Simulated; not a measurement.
# Os8Zr4, PBE: a self-consistent calculation at fixed positions

Program: an electronic-structure code (development build), plane waves with its own PAW datasets. The cell is a crystal's, with a point defect. It was generated, and needn't be a real material.

## Input

Lengths are in Å, energies in eV and positions fractional. Keys for the starting density, mixing and convergence are left out.

```yaml
crystal:
  lattice:
    - [5.218687, -0.015309, -0.002884]
    - [-2.622602, 4.521092, 0.025013]
    - [-0.004739, 0.044721, 8.496355]
  atoms:
    - { symbol: Os, position: [0.822634, 0.670119, 0.245018] }
    - { symbol: Os, position: [0.171085, 0.826077, 0.751322] }
    - { symbol: Os, position: [0.316219, 0.149048, 0.252195] }
    - { symbol: Os, position: [0.197685, 0.358027, 0.74277] }
    - { symbol: Os, position: [0.830591, 0.163744, 0.26335] }
    - { symbol: Os, position: [0.651156, 0.846626, 0.74926] }
    - { symbol: Os, position: [0.312323, 0.639924, 0.061009] }
    - { symbol: Zr, position: [0.708373, 0.345411, 0.557408] }
    - { symbol: Zr, position: [0.330888, 0.672981, 0.437416] }
    - { symbol: Zr, position: [0.680136, 0.336844, 0.945934] }
    - { symbol: Zr, position: [0.981429, 0.023032, 0.986962] }
    - { symbol: Os, position: [0.031681, 0.012245, 0.498662] }
kpoints:
  mp_grid: { grid: [4, 4, 2], shift: [0.0, 0.0, 0.0] }
magnetization:
  spin_polarized: false
scf:
  occupations: { method: fermi_dirac }
  lower_state_search: "off"
hamiltonian:
  pseudopotentials: { kind: paw }
  xc: pbe
basis:
  ecutwfc: 420
```

## Result

- Free energy: -107812.3782 eV per cell, -8984.3648 eV per atom (its zero depends on the PAW datasets)
- Energy extrapolated to zero smearing: -107812.1696 eV per cell
- Valence electrons: 176
- k-points at the start of the run: 20
- Spin: not polarised

Electrons near each atom are the smooth valence density's integral over a sphere (radii in Å: Os 1.40, Zr 1.40). The spheres may overlap, only waves up to 11 Å⁻¹ are summed, and the values aren't ionic charges.

| Atom | Electrons |
|---|---|
| Os 1 | 15.10 |
| Os 2 | 15.19 |
| Os 3 | 15.17 |
| Os 4 | 15.24 |
| Os 5 | 15.17 |
| Os 6 | 15.24 |
| Os 7 | 14.56 |
| Zr 8 | 10.10 |
| Zr 9 | 10.11 |
| Zr 10 | 10.08 |
| Zr 11 | 10.73 |
| Os 12 | 15.21 |

Long-wave Fourier components of the smooth valence density, as its integral over the cell times exp(-iG·r), in electrons:

| h k l | d, Å | Re | Im |
|---|---|---|---|
| 0 0 1 | 8.496 | -1.75 | -1.44 |
| 1 -1 0 | 4.529 | 10.6 | 6.97 |
| 0 1 0 | 4.513 | 12.4 | 2.33 |
| 1 0 0 | 4.506 | 15.0 | -6.22 |
| 0 0 2 | 4.248 | -24.2 | -0.57 |
| 1 -1 -1 | 4.007 | 6.23 | 6.80 |
| 0 1 1 | 4.003 | -16.3 | 2.24 |
| 1 0 1 | 3.988 | 4.18 | -2.40 |
| 1 -1 1 | 3.987 | -13.9 | 2.54 |
| 1 0 -1 | 3.974 | -15.2 | 0.87 |
| 0 1 -1 | 3.969 | 1.90 | 3.78 |
| 0 1 2 | 3.110 | -3.01 | 3.44 |
| 1 -1 -2 | 3.108 | -5.56 | 0.61 |
| 1 0 2 | 3.098 | -2.51 | 0.30 |

This state isn't known to be the ground state.
